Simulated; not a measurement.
# Ti4O4Cl4, PBE: a self-consistent calculation at fixed positions

Program: an electronic-structure code (development build), plane waves with its own PAW datasets. The cell is a slab in vacuum. It was generated, and needn't be a real material.

## Input

Lengths are in Å, energies in eV and positions fractional. Keys for the starting density, mixing and convergence are left out.

```yaml
crystal:
  lattice:
    - [8.539445, 0.0, 0.0]
    - [0.020672, -3.4016, 0.0]
    - [0.0, 0.0, 17.379975]
  atoms:
    - { symbol: Ti, position: [0.111955, 0.74305, 0.051693] }
    - { symbol: Ti, position: [0.126857, 0.703326, 0.258839] }
    - { symbol: Ti, position: [0.919028, 0.237169, 0.159709] }
    - { symbol: Ti, position: [0.963414, 0.173531, 0.376503] }
    - { symbol: O, position: [0.965958, 0.256627, 0.055079] }
    - { symbol: O, position: [0.98705, 0.226033, 0.25833] }
    - { symbol: O, position: [0.091541, 0.796243, 0.162646] }
    - { symbol: O, position: [0.097946, 0.671143, 0.368816] }
    - { symbol: Cl, position: [0.371904, 0.183457, 0.050103] }
    - { symbol: Cl, position: [0.330654, 0.189388, 0.257123] }
    - { symbol: Cl, position: [0.69876, 0.748289, 0.147317] }
    - { symbol: Cl, position: [0.707787, 0.645148, 0.362869] }
kpoints:
  mp_grid: { grid: [2, 5, 1], shift: [0.0, 0.5, 0.0] }
magnetization:
  spin_polarized: false
scf:
  occupations: { method: cold, width: 0.1591 }
  lower_state_search: "off"
hamiltonian:
  pseudopotentials: { kind: paw }
  xc: pbe
basis:
  ecutwfc: 420
```

## Result

- Free energy: -16599.1421 eV per cell, -1383.2618 eV per atom (its zero depends on the PAW datasets)
- Energy extrapolated to zero smearing: -16599.1369 eV per cell
- Valence electrons: 100
- k-points at the start of the run: 6
- Spin: not polarised

Electrons near each atom are the smooth valence density's integral over a sphere (radii in Å: Ti 1.40, O 0.95, Cl 1.28). The spheres may overlap, only waves up to 11 Å⁻¹ are summed, and the values aren't ionic charges.

| Atom | Electrons |
|---|---|
| Ti 1 | 10.92 |
| Ti 2 | 12.06 |
| Ti 3 | 11.70 |
| Ti 4 | 10.87 |
| O 5 | 5.68 |
| O 6 | 5.83 |
| O 7 | 5.85 |
| O 8 | 5.69 |
| Cl 9 | 6.12 |
| Cl 10 | 6.25 |
| Cl 11 | 6.18 |
| Cl 12 | 6.13 |

Long-wave Fourier components of the smooth valence density, as its integral over the cell times exp(-iG·r), in electrons:

| h k l | d, Å | Re | Im |
|---|---|---|---|
| 0 0 1 | 17.380 | 18.7 | -70.8 |
| 0 0 2 | 8.690 | -15.1 | -9.95 |
| 1 0 0 | 8.539 | 45.8 | -9.78 |
| 1 0 1 | 7.664 | -0.39 | -41.1 |
| 1 0 -1 | 7.664 | 10.7 | 25.7 |
| 1 0 2 | 6.091 | -10.4 | -0.92 |
| 1 0 -2 | 6.091 | -6.13 | 3.65 |
| 0 0 3 | 5.793 | 10.7 | -14.5 |
| 1 0 3 | 4.794 | 11.8 | -17.4 |
| 1 0 -3 | 4.794 | -4.48 | -1.86 |
| 0 0 4 | 4.345 | -8.53 | -10.9 |
| 2 0 0 | 4.270 | 16.4 | -9.09 |
| 2 0 1 | 4.146 | -4.46 | -9.49 |
| 2 0 -1 | 4.146 | 9.97 | 11.4 |

This state isn't known to be the ground state.
